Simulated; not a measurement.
# Na4Mg2Pb2, PBE: a self-consistent calculation at fixed positions

Program: an electronic-structure code (development build), plane waves with its own PAW datasets. The cell is strained, with displaced atoms. It was generated, and needn't be a real material.

## Input

Lengths are in Å, energies in eV and positions fractional. Keys for the starting density, mixing and convergence are left out.

```yaml
crystal:
  lattice:
    - [5.002567, -0.031125, -0.025617]
    - [-2.528239, 4.447591, -0.036152]
    - [-0.050989, -0.112527, 9.8831]
  atoms:
    - { symbol: Na, position: [0.370209, 0.708968, 0.593463] }
    - { symbol: Na, position: [0.705481, 0.348553, 0.081779] }
    - { symbol: Na, position: [0.309721, 0.668875, 0.915201] }
    - { symbol: Na, position: [0.645681, 0.308958, 0.395759] }
    - { symbol: Mg, position: [0.070088, 0.01801, 0.249702] }
    - { symbol: Mg, position: [0.02404, 0.976705, 0.74586] }
    - { symbol: Pb, position: [0.357155, 0.731598, 0.279698] }
    - { symbol: Pb, position: [0.633644, 0.341268, 0.758748] }
kpoints:
  mp_grid: { grid: [4, 4, 2], shift: [0.0, 0.0, 0.0] }
magnetization:
  spin_polarized: false
scf:
  occupations: { method: fermi_dirac }
  lower_state_search: "off"
hamiltonian:
  pseudopotentials: { kind: paw }
  xc: pbe
basis:
  ecutwfc: 420
```

## Result

- Free energy: -33605.8946 eV per cell, -4200.7368 eV per atom (its zero depends on the PAW datasets)
- Energy extrapolated to zero smearing: -33605.8713 eV per cell
- Valence electrons: 84
- k-points at the start of the run: 20
- Spin: not polarised

Electrons near each atom are the smooth valence density's integral over a sphere (radii in Å: Na 1.40, Mg 1.40, Pb 1.40). The spheres may overlap, only waves up to 11 Å⁻¹ are summed, and the values aren't ionic charges.

| Atom | Electrons |
|---|---|
| Na 1 | 8.31 |
| Na 2 | 8.28 |
| Na 3 | 8.28 |
| Na 4 | 8.35 |
| Mg 5 | 8.95 |
| Mg 6 | 8.91 |
| Pb 7 | 12.24 |
| Pb 8 | 12.21 |

Long-wave Fourier components of the smooth valence density, as its integral over the cell times exp(-iG·r), in electrons:

| h k l | d, Å | Re | Im |
|---|---|---|---|
| 0 0 1 | 9.881 | -1.03 | -0.13 |
| 0 0 2 | 4.940 | -25.3 | 5.22 |
| 0 1 0 | 4.431 | -3.33 | 2.58 |
| 1 -1 0 | 4.380 | -11.8 | -7.79 |
| 1 0 0 | 4.333 | -12.4 | -4.38 |
| 0 1 -1 | 4.077 | -4.84 | 0.93 |
| 0 1 1 | 4.009 | -2.12 | -5.80 |
| 1 -1 1 | 4.007 | 2.11 | 2.25 |
| 1 -1 -1 | 4.001 | -3.67 | -6.36 |
| 1 0 -1 | 3.998 | 7.63 | 2.22 |
| 1 0 1 | 3.939 | 0.92 | 1.62 |
| 0 1 -2 | 3.336 | -14.4 | 1.49 |
| 0 0 3 | 3.294 | 7.49 | -0.70 |
| 1 0 -2 | 3.291 | -11.7 | 7.08 |

This state isn't known to be the ground state.
